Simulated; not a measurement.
# Ag4Nd2, PBE +U: a self-consistent calculation at fixed positions

Program: an electronic-structure code (development build), plane waves with its own PAW datasets. The cell is a known structure type with other elements put in, at an estimated volume. It was generated, and needn't be a real material.

## Input

Lengths are in Å, energies in eV and positions fractional. Keys for the starting density, mixing and convergence are left out.

```yaml
crystal:
  lattice:
    - [-2.3308916, 3.66999715, 4.0017291]
    - [4.6617832, 0.0, 0.0]
    - [2.3308916, 3.66999715, -4.0017291]
  atoms:
    - { symbol: Ag, position: [0.23, 0.17, 0.89] }
    - { symbol: Ag, position: [0.61, 0.17, 0.27] }
    - { symbol: Ag, position: [0.77, 0.83, 0.11] }
    - { symbol: Ag, position: [0.39, 0.83, 0.73] }
    - { symbol: Nd, position: [0.79, 0.54, 0.71] }
    - { symbol: Nd, position: [0.21, 0.46, 0.29] }
kpoints:
  mp_grid: { grid: [4, 5, 4], shift: [0.5, 0.0, 0.5] }
magnetization:
  spin_polarized: true
scf:
  occupations: { method: fermi_dirac }
hamiltonian:
  pseudopotentials: { kind: paw }
  xc: pbe
  hubbard:
    projectors: atomic
    sites: [{ species: Nd, l: f, u: 7.97, j: 0.82 }]
basis:
  ecutwfc: 420
```

## Result

- Free energy: -45026.3240 eV per cell, -7504.3873 eV per atom (its zero depends on the PAW datasets)
- Energy extrapolated to zero smearing: -45026.2478 eV per cell
- Valence electrons: 104
- k-points at the start of the run: 40 (the crystal's symmetry wasn't imposed)
- Spin: collinear
- Total spin moment of the cell: about 6.8 μB

Electrons near each atom are the smooth valence density's integral over a sphere (radii in Å: Ag 1.40, Nd 1.40). The spheres may overlap, only waves up to 11 Å⁻¹ are summed, and the values aren't ionic charges. The spin moments are the program's own, from other spheres that don't overlap.

| Atom | Electrons | Spin moment, μB |
|---|---|---|
| Ag 1 | 18.20 | 0.01 |
| Ag 2 | 18.20 | 0.01 |
| Ag 3 | 18.20 | 0.01 |
| Ag 4 | 18.20 | 0.01 |
| Nd 5 | 11.39 | 3.14 |
| Nd 6 | 11.39 | 3.14 |

Long-wave Fourier components of the smooth valence density, as its integral over the cell times exp(-iG·r), in electrons:

| h k l | d, Å | Re | Im |
|---|---|---|---|
| 0 0 1 | 5.410 | 16.1 | 0.00 |
| 1 0 0 | 5.410 | -16.1 | 0.00 |
| 0 1 0 | 4.028 | 12.0 | 0.00 |
| 1 -1 -1 | 4.028 | 12.0 | 0.00 |
| 1 0 -1 | 4.002 | -16.8 | 0.00 |
| 1 0 1 | 3.670 | 25.7 | 0.00 |
| 0 1 -1 | 2.806 | 20.5 | 0.00 |
| 1 1 0 | 2.806 | -20.5 | 0.00 |
| 1 -1 -2 | 2.806 | 20.5 | 0.00 |
| 2 -1 -1 | 2.806 | -20.5 | 0.00 |
| 0 1 2 | 2.713 | 27.2 | 0.00 |
| 1 1 1 | 2.713 | 27.2 | 0.00 |
| 1 -1 1 | 2.713 | 27.2 | 0.00 |
| 2 -1 0 | 2.713 | 27.2 | 0.00 |

This state isn't known to be the ground state. An open f shell has many self-consistent states, and a run often ends in a higher one.
